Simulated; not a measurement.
# Ta, ωPBEh: a self-consistent calculation at fixed positions

Program: an electronic-structure code (development build), plane waves with its own PAW datasets. The system is an isolated atom, molecule or cluster in a periodic box.

## Input

Lengths are in Å, energies in eV and positions fractional. Keys for the starting density, mixing and convergence are left out.

```yaml
crystal:
  lattice:
    - [10.856675, 0.0, 0.0]
    - [0.0, 10.856675, 0.0]
    - [0.0, 0.0, 10.856675]
  atoms:
    - { symbol: Ta, position: [0.5, 0.5, 0.5], spin: 3.0 }
kpoints:
  mp_grid: { grid: [1, 1, 1], shift: [0, 0, 0] }
magnetization:
  spin_polarized: true
scf:
  occupations: { method: gaussian, width: 0.0238 }
hamiltonian:
  pseudopotentials: { kind: paw }
  xc: wpbeh
basis:
  ecutwfc: 420
```

## Result

- Free energy: -9915.4614 eV per cell, -9915.4614 eV per atom (its zero depends on the PAW datasets)
- Valence electrons: 13
- k-points at the start of the run: 1
- Spin: collinear
- Total spin moment of the cell: about 3.0 μB

Electrons near each atom are the smooth valence density's integral over a sphere (radii in Å: Ta 1.40). The spheres may overlap, only waves up to 11 Å⁻¹ are summed, and the values aren't ionic charges. The spin moments are the program's own, from other spheres that don't overlap.

| Atom | Electrons | Spin moment, μB |
|---|---|---|
| Ta 1 | 10.73 | 3.00 |

Long-wave Fourier components of the smooth valence density, as its integral over the cell times exp(-iG·r), in electrons:

| h k l | d, Å | Re | Im |
|---|---|---|---|
| 0 0 1 | 10.857 | -12.1 | 0.00 |
| 0 1 0 | 10.857 | -12.1 | 0.00 |
| 1 0 0 | 10.857 | -12.1 | 0.00 |
| 0 1 1 | 7.677 | 11.4 | 0.00 |
| 0 1 -1 | 7.677 | 11.4 | 0.00 |
| 1 0 1 | 7.677 | 11.4 | 0.00 |
| 1 0 -1 | 7.677 | 11.4 | 0.00 |
| 1 1 0 | 7.677 | 11.4 | 0.00 |
| 1 -1 0 | 7.677 | 11.4 | 0.00 |
| 1 1 1 | 6.268 | -10.7 | 0.00 |
| 1 1 -1 | 6.268 | -10.7 | 0.00 |
| 1 -1 1 | 6.268 | -10.7 | 0.00 |
| 1 -1 -1 | 6.268 | -10.7 | 0.00 |
| 0 0 2 | 5.428 | 10.1 | 0.00 |

This state isn't known to be the ground state.
